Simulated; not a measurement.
# Be8B2, PBE: a self-consistent calculation at fixed positions

Program: an electronic-structure code (development build), plane waves with its own PAW datasets. The cell matches entry 1511458 of the Crystallography Open Database, at 0.981 times its volume per atom.

## Input

Lengths are in Å, energies in eV and positions fractional. Keys for the starting density, mixing and convergence are left out.

```yaml
crystal:
  lattice:
    - [3.347475, 0.0, 0.0]
    - [0.0, 3.347475, 0.0]
    - [0.0, 0.0, 7.004956]
  atoms:
    - { symbol: Be, position: [0.0, 0.0, 0.0] }
    - { symbol: Be, position: [0.5, 0.5, 0.0] }
    - { symbol: Be, position: [0.0, 0.5, 0.481] }
    - { symbol: Be, position: [0.5, 0.0, 0.519] }
    - { symbol: B, position: [0.0, 0.5, 0.169] }
    - { symbol: B, position: [0.5, 0.0, 0.831] }
    - { symbol: Be, position: [0.0, 0.0, 0.304] }
    - { symbol: Be, position: [0.5, 0.5, 0.304] }
    - { symbol: Be, position: [0.5, 0.5, 0.696] }
    - { symbol: Be, position: [0.0, 0.0, 0.696] }
kpoints:
  mp_grid: { grid: [5, 5, 3], shift: [0.0, 0.0, 0.0] }
magnetization:
  spin_polarized: false
scf:
  occupations: { method: fermi_dirac }
  lower_state_search: "off"
hamiltonian:
  pseudopotentials: { kind: paw }
  xc: pbe
basis:
  ecutwfc: 420
```

## Result

- Free energy: -1054.1822 eV per cell, -105.4182 eV per atom (its zero depends on the PAW datasets)
- Energy extrapolated to zero smearing: -1054.1709 eV per cell
- Valence electrons: 22
- k-points at the start of the run: 12
- Spin: not polarised

Electrons near each atom are the smooth valence density's integral over a sphere (radii in Å: Be 1.31, B 1.15). The spheres may overlap, only waves up to 11 Å⁻¹ are summed, and the values aren't ionic charges.

| Atom | Electrons |
|---|---|
| Be 1 | 2.42 |
| Be 2 | 2.42 |
| Be 3 | 2.53 |
| Be 4 | 2.53 |
| B 5 | 3.19 |
| B 6 | 3.19 |
| Be 7 | 2.62 |
| Be 8 | 2.62 |
| Be 9 | 2.62 |
| Be 10 | 2.62 |

Long-wave Fourier components of the smooth valence density, as its integral over the cell times exp(-iG·r), in electrons:

| h k l | d, Å | Re | Im |
|---|---|---|---|
| 0 0 1 | 7.005 | 0.42 | 0.00 |
| 0 0 2 | 3.502 | -1.20 | 0.00 |
| 0 1 1 | 3.020 | 0.00 | 2.75 |
| 0 1 -1 | 3.020 | 0.00 | -2.75 |
| 1 0 1 | 3.020 | 0.00 | -2.75 |
| 1 0 -1 | 3.020 | 0.00 | 2.75 |
| 0 1 2 | 2.420 | 0.00 | 1.51 |
| 0 1 -2 | 2.420 | 0.00 | -1.51 |
| 1 0 2 | 2.420 | 0.00 | -1.51 |
| 1 0 -2 | 2.420 | 0.00 | 1.51 |
| 1 1 0 | 2.367 | -0.74 | 0.00 |
| 1 -1 0 | 2.367 | -0.74 | 0.00 |
| 0 0 3 | 2.335 | -1.00 | 0.00 |
| 1 1 1 | 2.243 | -0.23 | 0.00 |

This state isn't known to be the ground state.
